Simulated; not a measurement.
# Pt2ZnIn, r2SCAN: a self-consistent calculation at fixed positions

Program: an electronic-structure code (development build), plane waves with its own PAW datasets. The cell is a known structure type with other elements put in, at an estimated volume, with no exact symmetry. It was generated, and needn't be a real material.

## Input

Lengths are in Å, energies in eV and positions fractional. Keys for the starting density, mixing and convergence are left out.

```yaml
crystal:
  lattice:
    - [2.95944482, -0.0381682, -0.01507468]
    - [-0.0381682, 2.92155078, 0.01288835]
    - [-0.03763572, 0.03217633, 7.225617]
  atoms:
    - { symbol: Pt, position: [0.505023, 0.457146, 0.219122] }
    - { symbol: Pt, position: [0.479579, 0.496186, 0.773982] }
    - { symbol: Zn, position: [0.941572, 0.937517, 0.010489] }
    - { symbol: In, position: [0.009035, 0.030017, 0.512607] }
kpoints:
  mp_grid: { grid: [6, 6, 3], shift: [0.5, 0.5, 0.0] }
magnetization:
  spin_polarized: false
scf:
  occupations: { method: fermi_dirac, width: 0.0132 }
  lower_state_search: "off"
hamiltonian:
  pseudopotentials: { kind: paw }
  xc: r2scan
basis:
  ecutwfc: 500
```

## Result

- Free energy: -34012.8343 eV per cell, -8503.2086 eV per atom (its zero depends on the PAW datasets)
- Energy extrapolated to zero smearing: -34012.8337 eV per cell
- Valence electrons: 61
- k-points at the start of the run: 54
- Spin: not polarised

Electrons near each atom are the smooth valence density's integral over a sphere (radii in Å: Pt 1.40, Zn 1.40, In 1.40). The spheres may overlap, only waves up to 11 Å⁻¹ are summed, and the values aren't ionic charges.

| Atom | Electrons |
|---|---|
| Pt 1 | 17.13 |
| Pt 2 | 17.12 |
| Zn 3 | 11.71 |
| In 4 | 11.61 |

Long-wave Fourier components of the smooth valence density, as its integral over the cell times exp(-iG·r), in electrons:

| h k l | d, Å | Re | Im |
|---|---|---|---|
| 0 0 1 | 7.225 | 5.19 | 0.30 |
| 0 0 2 | 3.613 | -6.01 | -3.65 |
| 1 0 0 | 2.959 | -6.17 | 1.57 |
| 0 1 0 | 2.921 | -5.95 | -1.28 |
| 1 0 -1 | 2.748 | -4.64 | 3.11 |
| 1 0 1 | 2.728 | -0.99 | 3.20 |
| 0 1 1 | 2.716 | -4.72 | 3.43 |
| 0 1 -1 | 2.700 | -0.60 | 4.17 |
| 0 0 3 | 2.408 | -6.97 | -0.59 |
| 1 0 -2 | 2.300 | 26.4 | 4.05 |
| 0 1 2 | 2.281 | 25.9 | 2.56 |
| 1 0 2 | 2.278 | 27.5 | 1.84 |
| 0 1 -2 | 2.262 | 26.7 | 4.90 |
| 1 -1 0 | 2.106 | 25.3 | -0.84 |

This state isn't known to be the ground state.
